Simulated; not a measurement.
# InO3, PBE: a self-consistent calculation at fixed positions

Program: an electronic-structure code (development build), plane waves with its own PAW datasets. The system is an isolated atom, molecule or cluster in a periodic box.

## Input

Lengths are in Å, energies in eV and positions fractional. Keys for the starting density, mixing and convergence are left out.

```yaml
crystal:
  lattice:
    - [13.968376, 0.0, 0.0]
    - [0.0, 13.860907, 0.0]
    - [0.0, 0.0, 12.029966]
  atoms:
    - { symbol: In, position: [0.501607451, 0.52913892, 0.491950367] }
    - { symbol: O, position: [0.393096665, 0.577955652, 0.467990267] }
    - { symbol: O, position: [0.527624812, 0.396144508, 0.456437026] }
    - { symbol: O, position: [0.606903335, 0.603855492, 0.543562974] }
kpoints:
  mp_grid: { grid: [1, 1, 1], shift: [0.0, 0.0, 0.0] }
magnetization:
  spin_polarized: false
scf:
  occupations: { method: fermi_dirac }
  lower_state_search: "off"
hamiltonian:
  pseudopotentials: { kind: paw }
  xc: pbe
total_charge: 1
basis:
  ecutwfc: 420
```

## Result

- Free energy: -7277.6570 eV per cell, -1819.4142 eV per atom (its zero depends on the PAW datasets)
- Energy extrapolated to zero smearing: -7277.4081 eV per cell
- Valence electrons: 30
- k-points at the start of the run: 1
- Spin: not polarised

Electrons near each atom are the smooth valence density's integral over a sphere (radii in Å: In 1.40, O 0.95). The spheres may overlap, only waves up to 11 Å⁻¹ are summed, and the values aren't ionic charges.

| Atom | Electrons |
|---|---|
| In 1 | 12.52 |
| O 2 | 5.48 |
| O 3 | 5.24 |
| O 4 | 5.26 |

Long-wave Fourier components of the smooth valence density, as its integral over the cell times exp(-iG·r), in electrons:

| h k l | d, Å | Re | Im |
|---|---|---|---|
| 1 0 0 | 13.968 | -26.7 | 1.11 |
| 0 1 0 | 13.861 | -26.1 | 4.92 |
| 0 0 1 | 12.030 | -28.7 | -1.77 |
| 1 1 0 | 9.839 | 23.5 | -4.08 |
| 1 -1 0 | 9.839 | 23.2 | 2.95 |
| 1 0 1 | 9.115 | 24.1 | 0.82 |
| 1 0 -1 | 9.115 | 27.0 | -2.79 |
| 0 1 1 | 9.085 | 23.7 | -3.14 |
| 0 1 -1 | 9.085 | 26.2 | -6.33 |
| 1 1 1 | 7.616 | -20.2 | 1.22 |
| 1 1 -1 | 7.616 | -24.8 | 6.56 |
| 1 -1 1 | 7.616 | -22.2 | -3.43 |
| 1 -1 -1 | 7.616 | -22.3 | -2.40 |
| 2 0 0 | 6.984 | 18.6 | -2.09 |

This state isn't known to be the ground state.
